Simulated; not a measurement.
# Lu4Zn4, r2SCAN: a self-consistent calculation at fixed positions

Program: an electronic-structure code (development build), plane waves with its own PAW datasets. The cell is a known structure type with other elements put in, at an estimated volume, with no exact symmetry. It was generated, and needn't be a real material.

## Input

Lengths are in Å, energies in eV and positions fractional. Keys for the starting density, mixing and convergence are left out.

```yaml
crystal:
  lattice:
    - [3.58692341, 0.02952035, -3.53691759]
    - [0.03279927, 7.26889233, -0.02624243]
    - [3.64600831, 0.00327892, 3.59600149]
  atoms:
    - { symbol: Lu, position: [0.082525, 0.024731, 0.928746] }
    - { symbol: Lu, position: [0.992802, 0.507806, 0.017291] }
    - { symbol: Lu, position: [0.447845, 0.98138, 0.505192] }
    - { symbol: Lu, position: [0.542552, 0.496299, 0.487612] }
    - { symbol: Zn, position: [0.057035, 0.242779, 0.425645] }
    - { symbol: Zn, position: [0.952106, 0.74535, 0.506891] }
    - { symbol: Zn, position: [0.62754, 0.257546, 0.997248] }
    - { symbol: Zn, position: [0.525955, 0.718789, 0.03091] }
kpoints:
  mp_grid: { grid: [4, 3, 4], shift: [0.0, 0.5, 0.0] }
magnetization:
  spin_polarized: false
scf:
  occupations: { method: fermi_dirac }
  lower_state_search: "off"
hamiltonian:
  pseudopotentials: { kind: paw }
  xc: r2scan
basis:
  ecutwfc: 500
```

## Result

- Free energy: -72278.2860 eV per cell, -9034.7857 eV per atom (its zero depends on the PAW datasets)
- Energy extrapolated to zero smearing: -72278.2124 eV per cell
- Valence electrons: 148
- k-points at the start of the run: 26
- Spin: not polarised

Electrons near each atom are the smooth valence density's integral over a sphere (radii in Å: Lu 1.40, Zn 1.40). The spheres may overlap, only waves up to 11 Å⁻¹ are summed, and the values aren't ionic charges.

| Atom | Electrons |
|---|---|
| Lu 1 | 22.81 |
| Lu 2 | 22.85 |
| Lu 3 | 22.83 |
| Lu 4 | 22.78 |
| Zn 5 | 11.31 |
| Zn 6 | 11.25 |
| Zn 7 | 11.28 |
| Zn 8 | 11.25 |

Long-wave Fourier components of the smooth valence density, as its integral over the cell times exp(-iG·r), in electrons:

| h k l | d, Å | Re | Im |
|---|---|---|---|
| 0 1 0 | 7.269 | -2.93 | -0.48 |
| 0 0 1 | 5.120 | -1.24 | -0.15 |
| 1 0 0 | 5.037 | 1.29 | -2.18 |
| 0 1 1 | 4.188 | -5.95 | 8.07 |
| 0 1 -1 | 4.184 | -3.00 | -18.3 |
| 1 1 0 | 4.162 | -1.55 | -29.4 |
| 1 -1 0 | 4.118 | 1.62 | -17.3 |
| 0 2 0 | 3.634 | 37.5 | -6.49 |
| 1 0 1 | 3.616 | 40.6 | 5.92 |
| 1 0 -1 | 3.566 | 33.7 | -2.05 |
| 1 1 1 | 3.249 | 4.68 | 5.63 |
| 1 -1 1 | 3.226 | -2.74 | 9.46 |
| 1 1 -1 | 3.211 | 7.09 | -8.93 |
| 1 -1 -1 | 3.192 | -18.7 | -0.66 |

This state isn't known to be the ground state.
